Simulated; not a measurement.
# Au4Ba2Pt8, a composed functional: a self-consistent calculation at fixed positions

Program: an electronic-structure code (development build), plane waves with its own PAW datasets. The cell is a known structure type with other elements put in, at an estimated volume. It was generated, and needn't be a real material.

## Input

Lengths are in Å, energies in eV and positions fractional. Keys for the starting density, mixing and convergence are left out.

```yaml
crystal:
  lattice:
    - [7.932906, 0.0, 0.0]
    - [0.0, 7.932906, 0.0]
    - [0.0, 0.0, 4.228407]
  atoms:
    - { symbol: Au, position: [0.27762, 0.27762, 0.0] }
    - { symbol: Au, position: [0.22238, 0.77762, 0.5] }
    - { symbol: Au, position: [0.72238, 0.72238, 0.0] }
    - { symbol: Au, position: [0.77762, 0.22238, 0.5] }
    - { symbol: Ba, position: [0.0, 0.0, 0.0] }
    - { symbol: Ba, position: [0.5, 0.5, 0.5] }
    - { symbol: Pt, position: [0.84349, 0.4097, 0.0] }
    - { symbol: Pt, position: [0.0903, 0.34349, 0.5] }
    - { symbol: Pt, position: [0.15651, 0.5903, 0.0] }
    - { symbol: Pt, position: [0.9097, 0.65651, 0.5] }
    - { symbol: Pt, position: [0.34349, 0.0903, 0.5] }
    - { symbol: Pt, position: [0.5903, 0.15651, 0.0] }
    - { symbol: Pt, position: [0.65651, 0.9097, 0.5] }
    - { symbol: Pt, position: [0.4097, 0.84349, 0.0] }
kpoints:
  mp_grid: { grid: [3, 3, 4], shift: [0.0, 0.0, 0.0] }
magnetization:
  spin_polarized: false
scf:
  occupations: { method: cold, width: 0.0337 }
  lower_state_search: "off"
hamiltonian:
  pseudopotentials: { kind: paw }
  xc: { exchange: { rpw86: 0.29, pbe: 0.71 }, correlation: vwn5 }
basis:
  ecutwfc: 420
```

## Result

- Free energy: -166230.5122 eV per cell, -11873.6080 eV per atom (its zero depends on the PAW datasets)
- Energy extrapolated to zero smearing: -166230.5128 eV per cell
- Valence electrons: 240
- k-points at the start of the run: 9
- Spin: not polarised

Electrons near each atom are the smooth valence density's integral over a sphere (radii in Å: Au 1.40, Ba 1.40, Pt 1.40). The spheres may overlap, only waves up to 11 Å⁻¹ are summed, and the values aren't ionic charges.

| Atom | Electrons |
|---|---|
| Au 1 | 18.17 |
| Au 2 | 18.17 |
| Au 3 | 18.17 |
| Au 4 | 18.17 |
| Ba 5 | 7.48 |
| Ba 6 | 7.48 |
| Pt 7 | 17.05 |
| Pt 8 | 17.05 |
| Pt 9 | 17.05 |
| Pt 10 | 17.05 |
| Pt 11 | 17.05 |
| Pt 12 | 17.05 |
| Pt 13 | 17.05 |
| Pt 14 | 17.05 |

Long-wave Fourier components of the smooth valence density, as its integral over the cell times exp(-iG·r), in electrons:

| h k l | d, Å | Re | Im |
|---|---|---|---|
| 1 1 0 | 5.609 | -41.7 | 0.00 |
| 1 -1 0 | 5.609 | -41.7 | 0.00 |
| 0 2 0 | 3.966 | -41.5 | 0.00 |
| 2 0 0 | 3.966 | -41.5 | 0.00 |
| 0 1 1 | 3.731 | -14.7 | 0.00 |
| 0 1 -1 | 3.731 | -14.7 | 0.00 |
| 1 0 1 | 3.731 | -14.7 | 0.00 |
| 1 0 -1 | 3.731 | -14.7 | 0.00 |
| 1 2 0 | 3.548 | 4.94 | 0.00 |
| 1 -2 0 | 3.548 | -4.94 | 0.00 |
| 2 1 0 | 3.548 | 4.94 | 0.00 |
| 2 -1 0 | 3.548 | -4.94 | 0.00 |
| 1 1 1 | 3.377 | -6.86 | 0.00 |
| 1 1 -1 | 3.377 | -6.86 | 0.00 |

This state isn't known to be the ground state.
